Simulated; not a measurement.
# B8H4, a composed functional: a self-consistent calculation at fixed positions

Program: an electronic-structure code (development build), plane waves with its own PAW datasets. The cell is a known structure type with other elements put in, then strained and with its atoms displaced. It was generated, and needn't be a real material.

## Input

Lengths are in Å, energies in eV and positions fractional. Keys for the starting density, mixing and convergence are left out.

```yaml
crystal:
  lattice:
    - [1.347135, 2.310377, -0.045496]
    - [-1.312187, 2.2902, -0.018583]
    - [-0.125212, -0.172126, 12.293813]
  atoms:
    - { symbol: B, position: [0.338357, 0.350987, 0.976991] }
    - { symbol: B, position: [0.616957, 0.701095, 0.478808] }
    - { symbol: B, position: [0.353414, 0.332578, 0.533551] }
    - { symbol: B, position: [0.664938, 0.742914, 0.018896] }
    - { symbol: B, position: [0.3577, 0.308929, 0.761421] }
    - { symbol: B, position: [0.682813, 0.700428, 0.248797] }
    - { symbol: B, position: [0.034221, 0.009992, 0.246334] }
    - { symbol: B, position: [0.932365, 0.017427, 0.756256] }
    - { symbol: H, position: [0.299249, 0.327225, 0.129687] }
    - { symbol: H, position: [0.640467, 0.706731, 0.627691] }
    - { symbol: H, position: [0.360131, 0.334688, 0.369032] }
    - { symbol: H, position: [0.721493, 0.644178, 0.858624] }
kpoints:
  mp_grid: { grid: [8, 8, 2], shift: [0.0, 0.5, 0.5] }
magnetization:
  spin_polarized: false
scf:
  occupations: { method: fermi_dirac }
  lower_state_search: "off"
hamiltonian:
  pseudopotentials: { kind: paw }
  xc: { exchange: r2scan, correlation: pbesol }
basis:
  ecutwfc: 500
```

## Result

- Free energy: -1303.2999 eV per cell, -108.6083 eV per atom (its zero depends on the PAW datasets)
- Energy extrapolated to zero smearing: -1303.2496 eV per cell
- Valence electrons: 28
- k-points at the start of the run: 64
- Spin: not polarised

Electrons near each atom are the smooth valence density's integral over a sphere (radii in Å: B 1.15, H 0.66). The spheres may overlap, only waves up to 11 Å⁻¹ are summed, and the values aren't ionic charges.

| Atom | Electrons |
|---|---|
| B 1 | 3.42 |
| B 2 | 3.24 |
| B 3 | 3.24 |
| B 4 | 3.42 |
| B 5 | 3.83 |
| B 6 | 3.75 |
| B 7 | 3.74 |
| B 8 | 3.81 |
| H 9 | 0.51 |
| H 10 | 0.52 |
| H 11 | 0.49 |
| H 12 | 0.51 |

Long-wave Fourier components of the smooth valence density, as its integral over the cell times exp(-iG·r), in electrons:

| h k l | d, Å | Re | Im |
|---|---|---|---|
| 0 0 1 | 12.288 | 0.40 | 0.32 |
| 0 0 2 | 6.144 | -0.88 | 0.15 |
| 0 0 3 | 4.096 | -0.68 | 0.49 |
| 0 0 4 | 3.072 | 8.93 | -0.92 |
| 0 0 5 | 2.458 | 1.28 | 0.29 |
| 1 0 0 | 2.317 | -2.14 | 0.25 |
| 1 1 0 | 2.299 | -2.02 | 0.66 |
| 1 0 -1 | 2.290 | 0.63 | 0.34 |
| 0 1 0 | 2.287 | -0.58 | 0.00 |
| 1 1 -1 | 2.272 | 0.51 | 0.18 |
| 1 0 1 | 2.264 | 0.41 | -0.21 |
| 0 1 1 | 2.250 | 0.89 | -0.17 |
| 1 1 1 | 2.249 | -1.52 | 0.48 |
| 0 1 -1 | 2.247 | -0.68 | -0.01 |

This state isn't known to be the ground state.
